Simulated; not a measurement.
# Cs2Cl6N, PBE: a self-consistent calculation at fixed positions

Program: an electronic-structure code (development build), plane waves with its own PAW datasets. The cell is a known structure type with other elements put in, at an estimated volume. It was generated, and needn't be a real material.

## Input

Lengths are in Å, energies in eV and positions fractional. Keys for the starting density, mixing and convergence are left out.

```yaml
crystal:
  lattice:
    - [0.0, 5.035641, 5.035641]
    - [5.035641, 0.0, 5.035641]
    - [5.035641, 5.035641, 0.0]
  atoms:
    - { symbol: Cs, position: [0.25, 0.25, 0.25] }
    - { symbol: Cs, position: [0.75, 0.75, 0.75] }
    - { symbol: Cl, position: [0.7698, 0.2302, 0.2302] }
    - { symbol: Cl, position: [0.2302, 0.7698, 0.2302] }
    - { symbol: Cl, position: [0.2302, 0.7698, 0.7698] }
    - { symbol: Cl, position: [0.7698, 0.2302, 0.7698] }
    - { symbol: Cl, position: [0.2302, 0.2302, 0.7698] }
    - { symbol: Cl, position: [0.7698, 0.7698, 0.2302] }
    - { symbol: "N", position: [0.0, 0.0, 0.0] }
kpoints:
  mp_grid: { grid: [3, 3, 3], shift: [0.0, 0.0, 0.0] }
magnetization:
  spin_polarized: false
scf:
  occupations: { method: fermi_dirac }
  lower_state_search: "off"
hamiltonian:
  pseudopotentials: { kind: paw }
  xc: pbe
basis:
  ecutwfc: 420
```

## Result

- Free energy: -18205.7282 eV per cell, -2022.8587 eV per atom (its zero depends on the PAW datasets)
- Energy extrapolated to zero smearing: -18205.6059 eV per cell
- Valence electrons: 65
- k-points at the start of the run: 4
- Spin: not polarised

Electrons near each atom are the smooth valence density's integral over a sphere (radii in Å: Cs 1.40, Cl 1.28, N 1.02). The spheres may overlap, only waves up to 11 Å⁻¹ are summed, and the values aren't ionic charges.

| Atom | Electrons |
|---|---|
| Cs 1 | 6.70 |
| Cs 2 | 6.70 |
| Cl 3 | 6.04 |
| Cl 4 | 6.04 |
| Cl 5 | 6.04 |
| Cl 6 | 6.04 |
| Cl 7 | 6.04 |
| Cl 8 | 6.04 |
| N 9 | 4.11 |

Long-wave Fourier components of the smooth valence density, as its integral over the cell times exp(-iG·r), in electrons:

| h k l | d, Å | Re | Im |
|---|---|---|---|
| 0 0 1 | 5.815 | 8.67 | 0.00 |
| 0 1 0 | 5.815 | 8.67 | 0.00 |
| 1 0 0 | 5.815 | 8.67 | 0.00 |
| 1 1 1 | 5.815 | 8.67 | 0.00 |
| 0 1 1 | 5.036 | 3.70 | 0.00 |
| 1 0 1 | 5.036 | 3.70 | 0.00 |
| 1 1 0 | 5.036 | 3.70 | 0.00 |
| 0 1 -1 | 3.561 | 3.42 | 0.00 |
| 1 0 -1 | 3.561 | 3.42 | 0.00 |
| 1 1 2 | 3.561 | 3.42 | 0.00 |
| 1 2 1 | 3.561 | 3.42 | 0.00 |
| 1 -1 0 | 3.561 | 3.42 | 0.00 |
| 2 1 1 | 3.561 | 3.42 | 0.00 |
| 0 1 2 | 3.037 | 2.24 | 0.00 |

This state isn't known to be the ground state.
